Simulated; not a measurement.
# Cu2S2Fe2O2, PBE: a self-consistent calculation at fixed positions

Program: an electronic-structure code (development build), plane waves with its own PAW datasets. The cell is strained, with displaced atoms. It was generated, and needn't be a real material.

## Input

Lengths are in Å, energies in eV and positions fractional. Keys for the starting density, mixing and convergence are left out.

```yaml
crystal:
  lattice:
    - [3.761931, 0.002219, 0.005717]
    - [0.002219, 3.752914, 0.012114]
    - [0.012931, 0.027402, 8.511028]
  atoms:
    - { symbol: Cu, position: [0.752983, 0.280608, 0.513203] }
    - { symbol: Cu, position: [0.268058, 0.729547, 0.510591] }
    - { symbol: S, position: [0.256476, 0.280048, 0.328991] }
    - { symbol: S, position: [0.744677, 0.680154, 0.647672] }
    - { symbol: Fe, position: [0.283812, 0.694192, 0.030055] }
    - { symbol: Fe, position: [0.707658, 0.247257, 0.984903] }
    - { symbol: O, position: [0.21763, 0.22548, 0.96375] }
    - { symbol: O, position: [0.741382, 0.752881, 0.077036] }
kpoints:
  mp_grid: { grid: [5, 5, 2], shift: [0.0, 0.5, 0.5] }
magnetization:
  spin_polarized: false
scf:
  occupations: { method: fermi_dirac }
  lower_state_search: "off"
hamiltonian:
  pseudopotentials: { kind: paw }
  xc: pbe
basis:
  ecutwfc: 420
```

## Result

- Free energy: -25145.9559 eV per cell, -3143.2445 eV per atom (its zero depends on the PAW datasets)
- Energy extrapolated to zero smearing: -25145.7619 eV per cell
- Valence electrons: 94
- k-points at the start of the run: 25
- Spin: not polarised

Electrons near each atom are the smooth valence density's integral over a sphere (radii in Å: Cu 1.40, S 1.32, Fe 1.40, O 0.95). The spheres may overlap, only waves up to 11 Å⁻¹ are summed, and the values aren't ionic charges.

| Atom | Electrons |
|---|---|
| Cu 1 | 19.17 |
| Cu 2 | 18.93 |
| S 3 | 5.24 |
| S 4 | 5.85 |
| Fe 5 | 16.37 |
| Fe 6 | 16.18 |
| O 7 | 5.71 |
| O 8 | 5.66 |

Long-wave Fourier components of the smooth valence density, as its integral over the cell times exp(-iG·r), in electrons:

| h k l | d, Å | Re | Im |
|---|---|---|---|
| 0 0 1 | 8.511 | -1.49 | -0.52 |
| 0 0 2 | 4.255 | 61.8 | -9.73 |
| 1 0 0 | 3.762 | -7.08 | 0.07 |
| 0 1 0 | 3.753 | -10.6 | -0.82 |
| 1 0 1 | 3.445 | -9.12 | -0.34 |
| 0 1 1 | 3.442 | 4.66 | -1.69 |
| 1 0 -1 | 3.437 | 2.16 | -1.24 |
| 0 1 -1 | 3.426 | 1.09 | -1.69 |
| 0 0 3 | 2.837 | 0.51 | 3.03 |
| 0 1 2 | 2.824 | 7.90 | 1.24 |
| 1 0 2 | 2.823 | -1.65 | 0.75 |
| 1 0 -2 | 2.814 | -9.67 | -1.34 |
| 0 1 -2 | 2.806 | -21.3 | -4.64 |
| 1 1 0 | 2.658 | 36.1 | -0.32 |

This state isn't known to be the ground state.
